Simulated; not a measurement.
# AgSb2Ce, a composed functional: a self-consistent calculation at fixed positions

Program: an electronic-structure code (development build), plane waves with its own PAW datasets. The cell is a known structure type with other elements put in, then strained and with its atoms displaced. It was generated, and needn't be a real material.

## Input

Lengths are in Å, energies in eV and positions fractional. Keys for the starting density, mixing and convergence are left out.

```yaml
crystal:
  lattice:
    - [-0.008402, 3.43635, 3.622417]
    - [3.453684, -0.038168, 3.652183]
    - [3.439047, 3.451479, -0.023531]
  atoms:
    - { symbol: Ag, position: [0.987939, 0.012828, 0.998763] }
    - { symbol: Sb, position: [0.269876, 0.238906, 0.255976] }
    - { symbol: Sb, position: [0.757443, 0.755753, 0.744615] }
    - { symbol: Ce, position: [0.504336, 0.508349, 0.499098] }
kpoints:
  mp_grid: { grid: [3, 3, 3], shift: [0, 0, 0] }
magnetization:
  spin_polarized: false
scf:
  occupations: { method: fermi_dirac }
hamiltonian:
  pseudopotentials: { kind: paw }
  xc: { exchange: pbe, correlation: pbe, exx: { coeff: 0.212 } }
basis:
  ecutwfc: 420
```

## Result

The hybrid ran on the mesh above. Its free energy and density were then corrected to a 5×5×5 mesh, by adding the change that a PBE run showed between the two meshes.

- Free energy: -27145.5022 eV per cell, -6786.3755 eV per atom (its zero depends on the PAW datasets)
- Valence electrons: 61
- k-points at the start of the run: 14
- Spin: not polarised

Electrons near each atom are the smooth valence density's integral over a sphere (radii in Å: Ag 1.40, Sb 1.40, Ce 1.40). The spheres may overlap, only waves up to 11 Å⁻¹ are summed, and the values aren't ionic charges.

| Atom | Electrons |
|---|---|
| Ag 1 | 18.08 |
| Sb 2 | 13.29 |
| Sb 3 | 13.29 |
| Ce 4 | 9.49 |

Long-wave Fourier components of the smooth valence density, as its integral over the cell times exp(-iG·r), in electrons:

| h k l | d, Å | Re | Im |
|---|---|---|---|
| 0 1 0 | 4.093 | 9.30 | -0.82 |
| 0 0 1 | 4.070 | 7.39 | 0.08 |
| 1 0 0 | 4.049 | 7.29 | 1.39 |
| 1 1 1 | 4.035 | 8.69 | 0.52 |
| 1 1 0 | 3.649 | -0.26 | 0.87 |
| 1 0 1 | 3.463 | -0.33 | 2.80 |
| 0 1 1 | 3.450 | -0.47 | -1.58 |
| 0 1 -1 | 2.531 | 29.2 | -0.88 |
| 1 2 1 | 2.509 | 28.9 | -2.05 |
| 1 0 -1 | 2.505 | 28.9 | -0.61 |
| 2 1 1 | 2.493 | 28.5 | -1.77 |
| 1 -1 0 | 2.452 | 28.0 | 0.24 |
| 1 1 2 | 2.436 | 28.0 | -1.14 |
| 1 2 0 | 2.189 | 6.51 | -0.52 |

This state isn't known to be the ground state.
